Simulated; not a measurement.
# O6Br2Ni2Sr4, r2SCAN: a self-consistent calculation at fixed positions

Program: an electronic-structure code (development build), plane waves with its own PAW datasets. The cell is a known structure type with other elements put in, then strained and with its atoms displaced. It was generated, and needn't be a real material.

## Input

Lengths are in Å, energies in eV and positions fractional. Keys for the starting density, mixing and convergence are left out.

```yaml
crystal:
  lattice:
    - [3.978091, -0.003154, 0.001356]
    - [-0.003154, 3.983097, 0.023015]
    - [0.005227, 0.088715, 15.254894]
  atoms:
    - { symbol: O, position: [0.753504, 0.207571, 0.217008] }
    - { symbol: O, position: [0.263464, 0.703034, 0.228566] }
    - { symbol: O, position: [0.280441, 0.761726, 0.775617] }
    - { symbol: O, position: [0.789123, 0.271183, 0.776276] }
    - { symbol: Br, position: [0.791085, 0.749501, 0.402837] }
    - { symbol: Br, position: [0.272218, 0.238818, 0.584709] }
    - { symbol: Ni, position: [0.726253, 0.716213, 0.189008] }
    - { symbol: Ni, position: [0.306698, 0.251336, 0.821251] }
    - { symbol: Sr, position: [0.237588, 0.243627, 0.321349] }
    - { symbol: Sr, position: [0.700028, 0.733286, 0.667777] }
    - { symbol: O, position: [0.744501, 0.78659, 0.070221] }
    - { symbol: O, position: [0.249218, 0.235197, 0.929985] }
    - { symbol: Sr, position: [0.2863, 0.289189, 0.081795] }
    - { symbol: Sr, position: [0.731201, 0.782076, 0.896109] }
kpoints:
  mp_grid: { grid: [5, 5, 2], shift: [0.5, 0.5, 0.5] }
magnetization:
  spin_polarized: false
scf:
  occupations: { method: fermi_dirac, width: 0.0272 }
  lower_state_search: "off"
hamiltonian:
  pseudopotentials: { kind: paw }
  xc: r2scan
basis:
  ecutwfc: 500
```

## Result

- Free energy: -34920.3553 eV per cell, -2494.3111 eV per atom (its zero depends on the PAW datasets)
- Energy extrapolated to zero smearing: -34920.3384 eV per cell
- Valence electrons: 126
- k-points at the start of the run: 25
- Spin: not polarised

Electrons near each atom are the smooth valence density's integral over a sphere (radii in Å: O 0.95, Br 1.40, Ni 1.38, Sr 1.40). The spheres may overlap, only waves up to 11 Å⁻¹ are summed, and the values aren't ionic charges.

| Atom | Electrons |
|---|---|
| O 1 | 5.61 |
| O 2 | 5.63 |
| O 3 | 5.61 |
| O 4 | 5.60 |
| Br 5 | 6.18 |
| Br 6 | 6.20 |
| Ni 7 | 17.94 |
| Ni 8 | 18.29 |
| Sr 9 | 8.14 |
| Sr 10 | 8.10 |
| O 11 | 5.63 |
| O 12 | 5.77 |
| Sr 13 | 8.04 |
| Sr 14 | 8.07 |

Long-wave Fourier components of the smooth valence density, as its integral over the cell times exp(-iG·r), in electrons:

| h k l | d, Å | Re | Im |
|---|---|---|---|
| 0 0 1 | 15.254 | 24.7 | -0.09 |
| 0 0 2 | 7.627 | -35.4 | 1.98 |
| 0 0 3 | 5.085 | -24.8 | 3.78 |
| 0 1 0 | 3.983 | -2.38 | -0.47 |
| 1 0 0 | 3.978 | -10.7 | 0.41 |
| 0 1 1 | 3.865 | 18.6 | 1.13 |
| 1 0 1 | 3.850 | 13.5 | -5.12 |
| 1 0 -1 | 3.849 | -22.7 | 4.18 |
| 0 1 -1 | 3.843 | -18.6 | -5.24 |
| 0 0 4 | 3.813 | -5.95 | -3.19 |
| 0 1 2 | 3.547 | 23.9 | 1.25 |
| 1 0 2 | 3.528 | 25.4 | -1.15 |
| 1 0 -2 | 3.526 | -16.4 | -4.15 |
| 0 1 -2 | 3.514 | -16.6 | -6.59 |

This state isn't known to be the ground state.
